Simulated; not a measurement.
# TiCs2Pb6, PBE: a self-consistent calculation at fixed positions

Program: an electronic-structure code (development build), plane waves with its own PAW datasets. The cell is a known structure type with other elements put in, at an estimated volume. It was generated, and needn't be a real material.

## Input

Lengths are in Å, energies in eV and positions fractional. Keys for the starting density, mixing and convergence are left out.

```yaml
crystal:
  lattice:
    - [0.0, 5.300826, 5.300826]
    - [5.300826, 0.0, 5.300826]
    - [5.300826, 5.300826, 0.0]
  atoms:
    - { symbol: Ti, position: [0.0, 0.0, 0.0] }
    - { symbol: Cs, position: [0.25, 0.25, 0.25] }
    - { symbol: Cs, position: [0.75, 0.75, 0.75] }
    - { symbol: Pb, position: [0.77, 0.23, 0.23] }
    - { symbol: Pb, position: [0.23, 0.77, 0.23] }
    - { symbol: Pb, position: [0.23, 0.77, 0.77] }
    - { symbol: Pb, position: [0.77, 0.23, 0.77] }
    - { symbol: Pb, position: [0.23, 0.23, 0.77] }
    - { symbol: Pb, position: [0.77, 0.77, 0.23] }
kpoints:
  mp_grid: { grid: [3, 3, 3], shift: [0.0, 0.0, 0.0] }
magnetization:
  spin_polarized: false
scf:
  occupations: { method: fermi_dirac, width: 0.0791 }
  lower_state_search: "off"
hamiltonian:
  pseudopotentials: { kind: paw }
  xc: pbe
basis:
  ecutwfc: 420
```

## Result

- Free energy: -85274.2609 eV per cell, -9474.9179 eV per atom (its zero depends on the PAW datasets)
- Energy extrapolated to zero smearing: -85274.1359 eV per cell
- Valence electrons: 114
- k-points at the start of the run: 4
- Spin: not polarised

Electrons near each atom are the smooth valence density's integral over a sphere (radii in Å: Ti 1.40, Cs 1.40, Pb 1.40). The spheres may overlap, only waves up to 11 Å⁻¹ are summed, and the values aren't ionic charges.

| Atom | Electrons |
|---|---|
| Ti 1 | 12.01 |
| Cs 2 | 6.73 |
| Cs 3 | 6.73 |
| Pb 4 | 12.12 |
| Pb 5 | 12.12 |
| Pb 6 | 12.12 |
| Pb 7 | 12.12 |
| Pb 8 | 12.12 |
| Pb 9 | 12.12 |

Long-wave Fourier components of the smooth valence density, as its integral over the cell times exp(-iG·r), in electrons:

| h k l | d, Å | Re | Im |
|---|---|---|---|
| 0 0 1 | 6.121 | 19.3 | 0.00 |
| 0 1 0 | 6.121 | 19.3 | 0.00 |
| 1 0 0 | 6.121 | 19.3 | 0.00 |
| 1 1 1 | 6.121 | 19.3 | 0.00 |
| 0 1 1 | 5.301 | 21.1 | 0.00 |
| 1 0 1 | 5.301 | 21.1 | 0.00 |
| 1 1 0 | 5.301 | 21.1 | 0.00 |
| 0 1 -1 | 3.748 | 0.25 | 0.00 |
| 1 0 -1 | 3.748 | 0.25 | 0.00 |
| 1 1 2 | 3.748 | 0.25 | 0.00 |
| 1 2 1 | 3.748 | 0.25 | 0.00 |
| 1 -1 0 | 3.748 | 0.25 | 0.00 |
| 2 1 1 | 3.748 | 0.25 | 0.00 |
| 1 1 -1 | 3.196 | 5.85 | 0.00 |

This state isn't known to be the ground state.
